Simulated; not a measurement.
# Rb2F6Ge, PBE: a self-consistent calculation at fixed positions

Program: an electronic-structure code (development build), plane waves with its own PAW datasets. The cell is strained, with displaced atoms. It was generated, and needn't be a real material.

## Input

Lengths are in Å, energies in eV and positions fractional. Keys for the starting density, mixing and convergence are left out.

```yaml
crystal:
  lattice:
    - [5.617412, 0.09863, 0.200234]
    - [-2.72329, 4.868693, -0.081453]
    - [0.164797, 0.017737, 4.591819]
  atoms:
    - { symbol: Rb, position: [0.332289, 0.666583, 0.692323] }
    - { symbol: Rb, position: [0.669715, 0.33903, 0.29966] }
    - { symbol: F, position: [0.14362, 0.870446, 0.191883] }
    - { symbol: F, position: [0.144885, 0.305064, 0.218321] }
    - { symbol: F, position: [0.709382, 0.85894, 0.208145] }
    - { symbol: F, position: [0.865656, 0.13936, 0.781969] }
    - { symbol: F, position: [0.299633, 0.153727, 0.782777] }
    - { symbol: F, position: [0.846201, 0.715257, 0.793096] }
    - { symbol: Ge, position: [0.015631, 0.013707, 0.008023] }
kpoints:
  mp_grid: { grid: [4, 4, 4], shift: [0.0, 0.0, 0.0] }
magnetization:
  spin_polarized: false
scf:
  occupations: { method: fermi_dirac }
  lower_state_search: "off"
hamiltonian:
  pseudopotentials: { kind: paw }
  xc: pbe
basis:
  ecutwfc: 420
```

## Result

- Free energy: -15685.7369 eV per cell, -1742.8597 eV per atom (its zero depends on the PAW datasets)
- Energy extrapolated to zero smearing: -15685.7369 eV per cell
- Valence electrons: 74
- k-points at the start of the run: 36
- Spin: not polarised

Electrons near each atom are the smooth valence density's integral over a sphere (radii in Å: Rb 1.40, F 0.96, Ge 1.40). The spheres may overlap, only waves up to 11 Å⁻¹ are summed, and the values aren't ionic charges.

| Atom | Electrons |
|---|---|
| Rb 1 | 7.48 |
| Rb 2 | 7.49 |
| F 3 | 6.92 |
| F 4 | 6.82 |
| F 5 | 6.83 |
| F 6 | 6.81 |
| F 7 | 6.85 |
| F 8 | 6.80 |
| Ge 9 | 17.38 |

Long-wave Fourier components of the smooth valence density, as its integral over the cell times exp(-iG·r), in electrons:

| h k l | d, Å | Re | Im |
|---|---|---|---|
| 1 0 0 | 4.943 | 17.6 | -0.94 |
| 0 1 0 | 4.916 | 17.6 | -1.20 |
| 1 -1 0 | 4.798 | 18.8 | 0.62 |
| 0 0 1 | 4.583 | 16.7 | -0.33 |
| 1 0 1 | 3.477 | 15.8 | -1.55 |
| 1 -1 1 | 3.415 | 13.5 | -0.82 |
| 0 1 1 | 3.362 | 13.3 | 0.16 |
| 0 1 -1 | 3.342 | 15.8 | 0.17 |
| 1 0 -1 | 3.256 | 13.2 | -0.14 |
| 1 -1 -1 | 3.222 | 14.6 | -1.37 |
| 1 1 0 | 2.873 | 7.51 | -1.47 |
| 2 -1 0 | 2.802 | 8.21 | 0.72 |
| 1 -2 0 | 2.787 | 8.57 | -0.38 |
| 1 1 1 | 2.481 | 4.35 | -1.61 |

This state isn't known to be the ground state.
